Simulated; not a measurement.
# Ge2KZn2, PBE: a self-consistent calculation at fixed positions

Program: an electronic-structure code (development build), plane waves with its own PAW datasets. The cell is a known structure type with other elements put in, at an estimated volume. It was generated, and needn't be a real material.

## Input

Lengths are in Å, energies in eV and positions fractional. Keys for the starting density, mixing and convergence are left out.

```yaml
crystal:
  lattice:
    - [0.0, 4.446759, 0.0]
    - [4.446759, 0.0, 0.0]
    - [2.223379, 2.223379, -5.730087]
  atoms:
    - { symbol: Ge, position: [0.386, 0.386, 0.228] }
    - { symbol: Ge, position: [0.614, 0.614, 0.772] }
    - { symbol: K, position: [0.0, 0.0, 0.0] }
    - { symbol: Zn, position: [0.75, 0.25, 0.5] }
    - { symbol: Zn, position: [0.25, 0.75, 0.5] }
kpoints:
  mp_grid: { grid: [4, 4, 3], shift: [0.0, 0.0, 0.0] }
magnetization:
  spin_polarized: false
scf:
  occupations: { method: fermi_dirac }
  lower_state_search: "off"
hamiltonian:
  pseudopotentials: { kind: paw }
  xc: pbe
basis:
  ecutwfc: 420
```

## Result

- Free energy: -16766.2545 eV per cell, -3353.2509 eV per atom (its zero depends on the PAW datasets)
- Energy extrapolated to zero smearing: -16766.2429 eV per cell
- Valence electrons: 61
- k-points at the start of the run: 17
- Spin: not polarised

Electrons near each atom are the smooth valence density's integral over a sphere (radii in Å: Ge 1.40, K 1.40, Zn 1.40). The spheres may overlap, only waves up to 11 Å⁻¹ are summed, and the values aren't ionic charges.

| Atom | Electrons |
|---|---|
| Ge 1 | 12.85 |
| Ge 2 | 12.85 |
| K 3 | 7.84 |
| Zn 4 | 11.13 |
| Zn 5 | 11.13 |

Long-wave Fourier components of the smooth valence density, as its integral over the cell times exp(-iG·r), in electrons:

| h k l | d, Å | Re | Im |
|---|---|---|---|
| 0 0 1 | 5.730 | -10.6 | 0.00 |
| 0 1 0 | 4.146 | -10.7 | 0.00 |
| 0 1 1 | 4.146 | -10.6 | 0.00 |
| 1 0 0 | 4.146 | -10.7 | 0.00 |
| 1 0 1 | 4.146 | -10.6 | 0.00 |
| 1 1 1 | 3.144 | 7.74 | 0.00 |
| 1 -1 0 | 3.144 | 7.75 | 0.00 |
| 0 1 2 | 2.898 | 15.3 | 0.00 |
| 0 1 -1 | 2.898 | 15.3 | 0.00 |
| 1 0 2 | 2.898 | 15.3 | 0.00 |
| 1 0 -1 | 2.898 | 15.3 | 0.00 |
| 0 0 2 | 2.865 | 3.01 | 0.00 |
| 1 1 2 | 2.757 | 23.2 | 0.00 |
| 1 1 0 | 2.757 | 23.2 | 0.00 |

This state isn't known to be the ground state.
